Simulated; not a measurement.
# Ge2Ni2Ta, PBE: a self-consistent calculation at fixed positions

Program: an electronic-structure code (development build), plane waves with its own PAW datasets. The cell is a known structure type with other elements put in, then strained and with its atoms displaced. It was generated, and needn't be a real material.

## Input

Lengths are in Å, energies in eV and positions fractional. Keys for the starting density, mixing and convergence are left out.

```yaml
crystal:
  lattice:
    - [-0.047865, 3.97885, -0.007795]
    - [3.811858, -0.047865, 0.053561]
    - [1.818255, 1.974769, -4.667045]
  atoms:
    - { symbol: Ge, position: [0.357833, 0.336836, 0.257329] }
    - { symbol: Ge, position: [0.612225, 0.595179, 0.692893] }
    - { symbol: Ni, position: [0.227758, 0.717898, 0.534371] }
    - { symbol: Ni, position: [0.705391, 0.173461, 0.491693] }
    - { symbol: Ta, position: [0.000912, 0.960937, 0.026316] }
kpoints:
  mp_grid: { grid: [5, 5, 4], shift: [0.0, 0.0, 0.0] }
magnetization:
  spin_polarized: false
scf:
  occupations: { method: fermi_dirac }
  lower_state_search: "off"
hamiltonian:
  pseudopotentials: { kind: paw }
  xc: pbe
basis:
  ecutwfc: 420
```

## Result

- Free energy: -30200.8100 eV per cell, -6040.1620 eV per atom (its zero depends on the PAW datasets)
- Energy extrapolated to zero smearing: -30200.7736 eV per cell
- Valence electrons: 77
- k-points at the start of the run: 51
- Spin: not polarised

Electrons near each atom are the smooth valence density's integral over a sphere (radii in Å: Ge 1.40, Ni 1.38, Ta 1.40). The spheres may overlap, only waves up to 11 Å⁻¹ are summed, and the values aren't ionic charges.

| Atom | Electrons |
|---|---|
| Ge 1 | 13.49 |
| Ge 2 | 14.07 |
| Ni 3 | 18.46 |
| Ni 4 | 18.53 |
| Ta 5 | 10.87 |

Long-wave Fourier components of the smooth valence density, as its integral over the cell times exp(-iG·r), in electrons:

| h k l | d, Å | Re | Im |
|---|---|---|---|
| 0 0 1 | 4.689 | -26.8 | 0.28 |
| 1 0 1 | 3.667 | 2.20 | -3.61 |
| 1 0 0 | 3.658 | -8.97 | -1.91 |
| 0 1 0 | 3.564 | -2.83 | 0.17 |
| 0 1 1 | 3.496 | -11.2 | -5.79 |
| 1 -1 0 | 2.786 | -1.95 | -0.24 |
| 1 1 1 | 2.718 | -0.04 | -2.63 |
| 1 0 2 | 2.462 | 11.0 | 4.22 |
| 1 0 -1 | 2.454 | 17.7 | -0.57 |
| 0 1 -1 | 2.450 | 18.8 | 2.73 |
| 1 -1 1 | 2.419 | 24.3 | -7.22 |
| 0 1 2 | 2.385 | 27.2 | 8.98 |
| 1 -1 -1 | 2.372 | 24.9 | -0.69 |
| 1 1 0 | 2.370 | 23.7 | 13.1 |

This state isn't known to be the ground state.
